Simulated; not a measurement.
# HSnGaCaBaP2Mn2, r2SCAN: a self-consistent calculation at fixed positions

Program: an electronic-structure code (development build), plane waves with its own PAW datasets. The cell is a stack of two films. It was generated, and needn't be a real material.

## Input

Lengths are in Å, energies in eV and positions fractional. Keys for the starting density, mixing and convergence are left out.

```yaml
crystal:
  lattice:
    - [4.23873, -0.000391, 0.017602]
    - [2.11997, -6.630549, -0.011152]
    - [0.03055, 0.022285, 7.427125]
  atoms:
    - { symbol: H, position: [0.627066, 0.03146, 0.282471] }
    - { symbol: Sn, position: [0.392436, 0.602339, 0.211522] }
    - { symbol: Ga, position: [0.702187, 0.858429, 0.149138] }
    - { symbol: Ca, position: [0.056875, 0.221288, 0.169651] }
    - { symbol: Ba, position: [0.930053, 0.74474, 0.707674] }
    - { symbol: P, position: [0.202464, 0.069192, 0.895746] }
    - { symbol: P, position: [0.556233, 0.369393, 0.492967] }
    - { symbol: Mn, position: [0.581883, 0.232758, 0.861644] }
    - { symbol: Mn, position: [0.145794, 0.146929, 0.616533] }
kpoints:
  mp_grid: { grid: [5, 3, 3], shift: [0.0, 0.0, 0.0] }
magnetization:
  spin_polarized: false
scf:
  occupations: { method: fermi_dirac }
  lower_state_search: "off"
hamiltonian:
  pseudopotentials: { kind: paw }
  xc: r2scan
total_charge: -1
basis:
  ecutwfc: 500
```

## Result

- Free energy: -26945.9963 eV per cell, -2993.9996 eV per atom (its zero depends on the PAW datasets)
- Energy extrapolated to zero smearing: -26945.8447 eV per cell
- Valence electrons: 89
- k-points at the start of the run: 23
- Spin: not polarised

Electrons near each atom are the smooth valence density's integral over a sphere (radii in Å: H 0.66, Sn 1.40, Ga 1.40, Ca 1.40, Ba 1.40, P 1.39, Mn 1.40). The spheres may overlap, only waves up to 11 Å⁻¹ are summed, and the values aren't ionic charges.

| Atom | Electrons |
|---|---|
| H 1 | 0.71 |
| Sn 2 | 12.34 |
| Ga 3 | 12.28 |
| Ca 4 | 8.72 |
| Ba 5 | 7.39 |
| P 6 | 5.09 |
| P 7 | 4.38 |
| Mn 8 | 14.38 |
| Mn 9 | 14.44 |

Long-wave Fourier components of the smooth valence density, as its integral over the cell times exp(-iG·r), in electrons:

| h k l | d, Å | Re | Im |
|---|---|---|---|
| 0 0 1 | 7.427 | 9.91 | -0.28 |
| 0 1 0 | 6.630 | 10.6 | -13.8 |
| 0 1 -1 | 4.961 | -15.5 | -7.02 |
| 0 1 1 | 4.931 | 20.8 | 11.4 |
| 1 1 0 | 4.038 | 0.18 | 0.63 |
| 1 0 0 | 4.037 | -5.40 | -1.42 |
| 0 0 2 | 3.713 | -17.2 | -19.2 |
| 1 0 1 | 3.562 | -8.18 | 16.4 |
| 1 1 1 | 3.556 | -4.93 | 8.88 |
| 1 1 -1 | 3.538 | 3.98 | 11.1 |
| 1 0 -1 | 3.533 | -12.2 | 3.93 |
| 0 2 0 | 3.315 | -20.9 | -14.3 |
| 0 1 -2 | 3.248 | -6.92 | -1.22 |
| 0 1 2 | 3.232 | 12.3 | -14.4 |

This state isn't known to be the ground state.
